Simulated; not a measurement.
# CsHgCl3, PBE: a self-consistent calculation at fixed positions

Program: an electronic-structure code (development build), plane waves with its own PAW datasets. The cell is strained, with displaced atoms. It was generated, and needn't be a real material.

## Input

Lengths are in Å, energies in eV and positions fractional. Keys for the starting density, mixing and convergence are left out.

```yaml
crystal:
  lattice:
    - [5.423323, 0.144272, -0.043025]
    - [0.144272, 5.534472, 0.062099]
    - [-0.043025, 0.062099, 5.448607]
  atoms:
    - { symbol: Cs, position: [0.040893, 0.987868, 0.000713] }
    - { symbol: Hg, position: [0.472464, 0.497261, 0.51187] }
    - { symbol: Cl, position: [0.983482, 0.50839, 0.46108] }
    - { symbol: Cl, position: [0.508867, 0.042803, 0.538823] }
    - { symbol: Cl, position: [0.481936, 0.486938, 0.001917] }
kpoints:
  mp_grid: { grid: [4, 3, 4], shift: [0.5, 0.0, 0.5] }
magnetization:
  spin_polarized: false
scf:
  occupations: { method: fermi_dirac }
  lower_state_search: "off"
hamiltonian:
  pseudopotentials: { kind: paw }
  xc: pbe
basis:
  ecutwfc: 420
```

## Result

- Free energy: -22728.4177 eV per cell, -4545.6835 eV per atom (its zero depends on the PAW datasets)
- Energy extrapolated to zero smearing: -22728.4144 eV per cell
- Valence electrons: 50
- k-points at the start of the run: 24
- Spin: not polarised

Electrons near each atom are the smooth valence density's integral over a sphere (radii in Å: Cs 1.40, Hg 1.40, Cl 1.28). The spheres may overlap, only waves up to 11 Å⁻¹ are summed, and the values aren't ionic charges.

| Atom | Electrons |
|---|---|
| Cs 1 | 6.68 |
| Hg 2 | 18.38 |
| Cl 3 | 6.16 |
| Cl 4 | 6.18 |
| Cl 5 | 6.17 |

Long-wave Fourier components of the smooth valence density, as its integral over the cell times exp(-iG·r), in electrons:

| h k l | d, Å | Re | Im |
|---|---|---|---|
| 0 1 0 | 5.528 | -16.8 | -1.54 |
| 0 0 1 | 5.447 | -16.1 | 1.16 |
| 1 0 0 | 5.417 | -16.4 | -4.20 |
| 1 1 0 | 3.975 | 14.5 | 4.23 |
| 0 1 1 | 3.926 | 15.1 | 2.39 |
| 1 0 -1 | 3.873 | 13.9 | 3.45 |
| 0 1 -1 | 3.836 | 14.1 | 0.03 |
| 1 0 1 | 3.809 | 14.2 | -3.12 |
| 1 -1 0 | 3.771 | 14.0 | -0.71 |
| 1 1 1 | 3.218 | 1.07 | -2.41 |
| 1 1 -1 | 3.204 | 2.06 | -4.31 |
| 1 -1 -1 | 3.141 | 1.34 | -2.51 |
| 1 -1 1 | 3.061 | 0.86 | -0.68 |
| 0 2 0 | 2.764 | 22.8 | -0.68 |

This state isn't known to be the ground state.
